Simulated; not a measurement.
# GaAs, PBE: a self-consistent calculation at fixed positions

Program: an electronic-structure code (development build), plane waves with its own PAW datasets. The cell is a known structure type with other elements put in, then strained and with its atoms displaced. It was generated, and needn't be a real material.

## Input

Lengths are in Å, energies in eV and positions fractional. Keys for the starting density, mixing and convergence are left out.

```yaml
crystal:
  lattice:
    - [0.016075, 3.005631, 3.034723]
    - [2.948717, 0.037706, 3.013092]
    - [2.978303, 3.013585, 0.00812]
  atoms:
    - { symbol: Ga, position: [0.007486, 0.996905, 0.989226] }
    - { symbol: As, position: [0.2396, 0.255317, 0.243494] }
kpoints:
  mp_grid: { grid: [5, 5, 5], shift: [0.0, 0.5, 0.0] }
magnetization:
  spin_polarized: false
scf:
  occupations: { method: fermi_dirac }
  lower_state_search: "off"
hamiltonian:
  pseudopotentials: { kind: paw }
  xc: pbe
basis:
  ecutwfc: 420
```

## Result

- Free energy: -8639.7318 eV per cell, -4319.8659 eV per atom (its zero depends on the PAW datasets)
- Energy extrapolated to zero smearing: -8639.7310 eV per cell
- Valence electrons: 28
- k-points at the start of the run: 63
- Spin: not polarised

Electrons near each atom are the smooth valence density's integral over a sphere (radii in Å: Ga 1.40, As 1.40). The spheres may overlap, only waves up to 11 Å⁻¹ are summed, and the values aren't ionic charges.

| Atom | Electrons |
|---|---|
| Ga 1 | 11.96 |
| As 2 | 14.08 |

Long-wave Fourier components of the smooth valence density, as its integral over the cell times exp(-iG·r), in electrons:

| h k l | d, Å | Re | Im |
|---|---|---|---|
| 1 1 1 | 3.474 | 8.92 | 11.4 |
| 0 0 1 | 3.462 | 10.1 | -10.3 |
| 1 0 0 | 3.449 | 10.4 | -11.4 |
| 0 1 0 | 3.416 | 9.28 | -10.7 |
| 1 1 0 | 3.020 | -1.02 | -0.57 |
| 1 0 1 | 2.990 | -0.94 | -0.88 |
| 0 1 1 | 2.955 | -1.00 | 0.71 |
| 2 1 1 | 2.135 | 14.8 | 0.99 |
| 1 1 2 | 2.118 | 14.7 | 1.63 |
| 1 0 -1 | 2.117 | 14.7 | -0.65 |
| 0 1 -1 | 2.114 | 14.7 | -0.90 |
| 1 2 1 | 2.107 | 14.7 | 0.73 |
| 1 -1 0 | 2.086 | 14.6 | 0.25 |
| 2 2 1 | 1.821 | 7.06 | -6.29 |

This state isn't known to be the ground state.
